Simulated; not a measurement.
# Zr4Pd2S8, r2SCAN: a self-consistent calculation at fixed positions

Program: an electronic-structure code (development build), plane waves with its own PAW datasets. The cell is a known structure type with other elements put in, then strained and with its atoms displaced. It was generated, and needn't be a real material.

## Input

Lengths are in Å, energies in eV and positions fractional. Keys for the starting density, mixing and convergence are left out.

```yaml
crystal:
  lattice:
    - [-0.024433, 5.413934, 5.338635]
    - [5.253062, 0.084989, 5.229213]
    - [5.324572, 5.376022, 0.013479]
  atoms:
    - { symbol: Zr, position: [0.639047, 0.615566, 0.631934] }
    - { symbol: Zr, position: [0.110056, 0.621522, 0.619886] }
    - { symbol: Zr, position: [0.628614, 0.619908, 0.119051] }
    - { symbol: Zr, position: [0.628795, 0.131148, 0.62782] }
    - { symbol: Pd, position: [0.997889, 0.001298, 0.997777] }
    - { symbol: Pd, position: [0.24386, 0.244363, 0.270908] }
    - { symbol: S, position: [0.393977, 0.363863, 0.369191] }
    - { symbol: S, position: [0.365224, 0.88419, 0.885495] }
    - { symbol: S, position: [0.372933, 0.371201, 0.872029] }
    - { symbol: S, position: [0.871747, 0.379338, 0.869692] }
    - { symbol: S, position: [0.87724, 0.374002, 0.355764] }
    - { symbol: S, position: [0.874149, 0.87561, 0.885998] }
    - { symbol: S, position: [0.393862, 0.851884, 0.387234] }
    - { symbol: S, position: [0.866932, 0.865837, 0.383716] }
kpoints:
  mp_grid: { grid: [3, 3, 3], shift: [0.0, 0.0, 0.0] }
magnetization:
  spin_polarized: false
scf:
  occupations: { method: gaussian, width: 0.0708 }
  lower_state_search: "off"
hamiltonian:
  pseudopotentials: { kind: paw }
  xc: r2scan
basis:
  ecutwfc: 500
```

## Result

- Free energy: -38017.9380 eV per cell, -2715.5670 eV per atom (its zero depends on the PAW datasets)
- Energy extrapolated to zero smearing: -38017.9378 eV per cell
- Valence electrons: 132
- k-points at the start of the run: 14
- Spin: not polarised

Electrons near each atom are the smooth valence density's integral over a sphere (radii in Å: Zr 1.40, Pd 1.40, S 1.32). The spheres may overlap, only waves up to 11 Å⁻¹ are summed, and the values aren't ionic charges.

| Atom | Electrons |
|---|---|
| Zr 1 | 9.87 |
| Zr 2 | 9.82 |
| Zr 3 | 9.88 |
| Zr 4 | 9.85 |
| Pd 5 | 17.64 |
| Pd 6 | 17.50 |
| S 7 | 5.53 |
| S 8 | 5.48 |
| S 9 | 5.42 |
| S 10 | 5.63 |
| S 11 | 5.52 |
| S 12 | 5.52 |
| S 13 | 5.46 |
| S 14 | 5.53 |

Long-wave Fourier components of the smooth valence density, as its integral over the cell times exp(-iG·r), in electrons:

| h k l | d, Å | Re | Im |
|---|---|---|---|
| 1 0 0 | 6.198 | 3.70 | 0.27 |
| 1 1 1 | 6.159 | 4.44 | 1.30 |
| 0 0 1 | 6.139 | 1.11 | -1.90 |
| 0 1 0 | 6.029 | 1.67 | -3.33 |
| 1 0 1 | 5.351 | -0.86 | 1.77 |
| 0 1 1 | 5.300 | 0.95 | 1.52 |
| 1 1 0 | 5.276 | -1.04 | -1.19 |
| 2 1 1 | 3.801 | 27.5 | -0.46 |
| 1 1 2 | 3.783 | 26.6 | -0.98 |
| 1 0 -1 | 3.774 | 26.9 | 1.05 |
| 1 -1 0 | 3.749 | 27.0 | -2.11 |
| 0 1 -1 | 3.714 | 26.7 | 1.77 |
| 1 2 1 | 3.705 | 26.6 | 3.03 |
| 2 1 2 | 3.243 | 18.7 | -17.6 |

This state isn't known to be the ground state.
